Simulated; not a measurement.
# NaScF2, r2SCANh: a self-consistent calculation at fixed positions

Program: an electronic-structure code (development build), plane waves with its own PAW datasets. The cell is a known structure type with other elements put in, then strained and with its atoms displaced. It was generated, and needn't be a real material.

## Input

Lengths are in Å, energies in eV and positions fractional. Keys for the starting density, mixing and convergence are left out.

```yaml
crystal:
  lattice:
    - [3.522504, 0.024893, 0.01356]
    - [-1.739694, 3.046619, -0.017705]
    - [-1.72994, 0.984797, 6.203395]
  atoms:
    - { symbol: Na, position: [0.976309, 0.99085, 0.976933] }
    - { symbol: Sc, position: [0.514094, 0.51534, 0.494233] }
    - { symbol: F, position: [0.175377, 0.859329, 0.679445] }
    - { symbol: F, position: [0.786638, 0.166451, 0.295634] }
kpoints:
  mp_grid: { grid: [4, 4, 2], shift: [0, 0, 0] }
magnetization:
  spin_polarized: false
scf:
  occupations: { method: fermi_dirac, width: 0.0166 }
hamiltonian:
  pseudopotentials: { kind: paw }
  xc: r2scanh
basis:
  ecutwfc: 500
```

## Result

The hybrid ran on the mesh above. Its free energy and density were then corrected to a 6×6×3 mesh, by adding the change that an r2SCAN run showed between the two meshes.

- Free energy: -5251.1500 eV per cell, -1312.7875 eV per atom (its zero depends on the PAW datasets)
- Valence electrons: 34
- k-points at the start of the run: 20
- Spin: not polarised

Electrons near each atom are the smooth valence density's integral over a sphere (radii in Å: Na 1.40, Sc 1.40, F 0.96). The spheres may overlap, only waves up to 11 Å⁻¹ are summed, and the values aren't ionic charges.

| Atom | Electrons |
|---|---|
| Na 1 | 8.25 |
| Sc 2 | 9.47 |
| F 3 | 6.74 |
| F 4 | 6.72 |

Long-wave Fourier components of the smooth valence density, as its integral over the cell times exp(-iG·r), in electrons:

| h k l | d, Å | Re | Im |
|---|---|---|---|
| 0 0 1 | 6.214 | -5.92 | 0.47 |
| 0 0 2 | 3.107 | 4.75 | 1.10 |
| 1 0 0 | 3.032 | 4.06 | 2.02 |
| 0 1 0 | 3.022 | 6.59 | 0.47 |
| 1 -1 -1 | 2.990 | -5.64 | -0.94 |
| 1 0 -1 | 2.914 | 1.82 | -1.20 |
| 0 1 1 | 2.900 | 2.07 | 0.96 |
| 1 -1 0 | 2.894 | 6.49 | -0.59 |
| 1 0 1 | 2.568 | 18.9 | 2.99 |
| 0 1 -1 | 2.566 | 17.3 | -2.16 |
| 1 -1 -2 | 2.531 | 21.0 | -1.14 |
| 1 0 -2 | 2.367 | 4.34 | -0.13 |
| 1 -1 1 | 2.365 | 9.53 | 3.69 |
| 0 1 2 | 2.356 | 1.59 | 2.23 |

This state isn't known to be the ground state.
